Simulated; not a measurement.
# PtSb2Si4Al6, a composed functional: a self-consistent calculation at fixed positions

Program: an electronic-structure code (development build), plane waves with its own PAW datasets. The cell is a known structure type with other elements put in, at an estimated volume. It was generated, and needn't be a real material.

## Input

Lengths are in Å, energies in eV and positions fractional. Keys for the starting density, mixing and convergence are left out.

```yaml
crystal:
  lattice:
    - [2.067083, 3.580292, 0.0]
    - [-2.067083, 3.580292, 0.0]
    - [0.0, -2.386861, 16.815194]
  atoms:
    - { symbol: Pt, position: [0.0, 0.0, 0.0] }
    - { symbol: Sb, position: [0.43376, 0.43386, 0.30138] }
    - { symbol: Sb, position: [0.56624, 0.56614, 0.69862] }
    - { symbol: Si, position: [0.13494, 0.13494, 0.40482] }
    - { symbol: Si, position: [0.86506, 0.86506, 0.59518] }
    - { symbol: Si, position: [0.73418, 0.73408, 0.20244] }
    - { symbol: Si, position: [0.26582, 0.26592, 0.79756] }
    - { symbol: Al, position: [0.81488, 0.81478, 0.44454] }
    - { symbol: Al, position: [0.18512, 0.18522, 0.55546] }
    - { symbol: Al, position: [0.68186, 0.68176, 0.04548] }
    - { symbol: Al, position: [0.31814, 0.31824, 0.95452] }
    - { symbol: Al, position: [0.0499, 0.0499, 0.1497] }
    - { symbol: Al, position: [0.9501, 0.9501, 0.8503] }
kpoints:
  mp_grid: { grid: [5, 5, 1], shift: [0.0, 0.0, 0.5] }
magnetization:
  spin_polarized: false
scf:
  occupations: { method: fermi_dirac, width: 0.0304 }
  lower_state_search: "off"
hamiltonian:
  pseudopotentials: { kind: paw }
  xc: { exchange: { rpbe: 0.45, pbe: 0.55 }, correlation: lda }
basis:
  ecutwfc: 420
```

## Result

- Free energy: -31630.5261 eV per cell, -2433.1174 eV per atom (its zero depends on the PAW datasets)
- Energy extrapolated to zero smearing: -31630.5200 eV per cell
- Valence electrons: 82
- k-points at the start of the run: 13
- Spin: not polarised

Electrons near each atom are the smooth valence density's integral over a sphere (radii in Å: Pt 1.40, Sb 1.40, Si 1.40, Al 1.40). The spheres may overlap, only waves up to 11 Å⁻¹ are summed, and the values aren't ionic charges.

| Atom | Electrons |
|---|---|
| Pt 1 | 17.49 |
| Sb 2 | 13.02 |
| Sb 3 | 13.02 |
| Si 4 | 3.54 |
| Si 5 | 3.54 |
| Si 6 | 3.45 |
| Si 7 | 3.45 |
| Al 8 | 2.24 |
| Al 9 | 2.24 |
| Al 10 | 2.40 |
| Al 11 | 2.40 |
| Al 12 | 2.21 |
| Al 13 | 2.21 |

Long-wave Fourier components of the smooth valence density, as its integral over the cell times exp(-iG·r), in electrons:

| h k l | d, Å | Re | Im |
|---|---|---|---|
| 0 0 1 | 16.815 | 7.77 | 0.00 |
| 0 0 2 | 8.408 | -1.97 | 0.00 |
| 0 0 3 | 5.605 | 30.0 | 0.00 |
| 0 0 4 | 4.204 | 17.9 | 0.00 |
| 0 1 0 | 3.571 | -2.18 | 0.00 |
| 1 1 -1 | 3.571 | -2.20 | 0.00 |
| 1 0 0 | 3.571 | -2.17 | 0.00 |
| 0 1 -1 | 3.545 | 21.3 | 0.00 |
| 1 1 0 | 3.545 | 21.3 | 0.00 |
| 1 0 -1 | 3.545 | 21.3 | 0.00 |
| 0 1 1 | 3.444 | 10.4 | 0.00 |
| 1 1 -2 | 3.444 | 10.5 | 0.00 |
| 1 0 1 | 3.444 | 10.4 | 0.00 |
| 0 1 -2 | 3.374 | 18.8 | 0.00 |

This state isn't known to be the ground state.
